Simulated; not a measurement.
# P4Nb4Zr4, r2SCAN: a self-consistent calculation at fixed positions

Program: an electronic-structure code (development build), plane waves with its own PAW datasets. The cell is strained, with displaced atoms. It was generated, and needn't be a real material.

## Input

Lengths are in Å, energies in eV and positions fractional. Keys for the starting density, mixing and convergence are left out.

```yaml
crystal:
  lattice:
    - [7.40475, 0.097213, 0.076721]
    - [0.050407, 3.582206, -0.0263]
    - [0.092886, -0.061409, 8.446637]
  atoms:
    - { symbol: P, position: [0.264447, 0.243616, 0.637206] }
    - { symbol: P, position: [0.270934, 0.753869, 0.134014] }
    - { symbol: P, position: [0.742655, 0.357632, 0.873175] }
    - { symbol: P, position: [0.708829, 0.700029, 0.381956] }
    - { symbol: Nb, position: [0.135328, 0.217819, 0.894919] }
    - { symbol: Nb, position: [0.378638, 0.698516, 0.458779] }
    - { symbol: Nb, position: [0.618104, 0.236763, 0.569828] }
    - { symbol: Nb, position: [0.865, 0.695128, 0.061356] }
    - { symbol: Zr, position: [0.032776, 0.272912, 0.310588] }
    - { symbol: Zr, position: [0.479447, 0.772443, 0.833707] }
    - { symbol: Zr, position: [0.536542, 0.283275, 0.186736] }
    - { symbol: Zr, position: [0.001419, 0.781155, 0.656828] }
kpoints:
  mp_grid: { grid: [3, 5, 2], shift: [0.5, 0.0, 0.5] }
magnetization:
  spin_polarized: false
scf:
  occupations: { method: gaussian, width: 0.0221 }
  lower_state_search: "off"
hamiltonian:
  pseudopotentials: { kind: paw }
  xc: r2scan
basis:
  ecutwfc: 500
```

## Result

- Free energy: -38080.4400 eV per cell, -3173.3700 eV per atom (its zero depends on the PAW datasets)
- Energy extrapolated to zero smearing: -38080.4389 eV per cell
- Valence electrons: 120
- k-points at the start of the run: 15
- Spin: not polarised

Electrons near each atom are the smooth valence density's integral over a sphere (radii in Å: P 1.39, Nb 1.40, Zr 1.40). The spheres may overlap, only waves up to 11 Å⁻¹ are summed, and the values aren't ionic charges.

| Atom | Electrons |
|---|---|
| P 1 | 5.20 |
| P 2 | 4.62 |
| P 3 | 5.00 |
| P 4 | 4.95 |
| Nb 5 | 11.44 |
| Nb 6 | 11.66 |
| Nb 7 | 11.61 |
| Nb 8 | 11.48 |
| Zr 9 | 9.89 |
| Zr 10 | 10.09 |
| Zr 11 | 10.06 |
| Zr 12 | 10.07 |

Long-wave Fourier components of the smooth valence density, as its integral over the cell times exp(-iG·r), in electrons:

| h k l | d, Å | Re | Im |
|---|---|---|---|
| 0 0 1 | 8.444 | -2.32 | 3.43 |
| 1 0 0 | 7.401 | -3.69 | -1.50 |
| 1 0 1 | 5.627 | 14.2 | 3.25 |
| 1 0 -1 | 5.507 | 5.77 | 1.97 |
| 0 0 2 | 4.222 | 3.38 | -0.63 |
| 1 0 2 | 3.702 | 7.09 | 2.84 |
| 2 0 0 | 3.701 | 16.9 | -4.86 |
| 1 0 -2 | 3.634 | -13.7 | 2.83 |
| 0 1 0 | 3.581 | -5.42 | -0.22 |
| 2 0 1 | 3.417 | 2.59 | 1.82 |
| 2 0 -1 | 3.363 | -8.95 | 2.62 |
| 0 1 -1 | 3.315 | 4.62 | -5.96 |
| 0 1 1 | 3.279 | -5.28 | 6.68 |
| 1 1 0 | 3.259 | 1.50 | -3.85 |

This state isn't known to be the ground state.
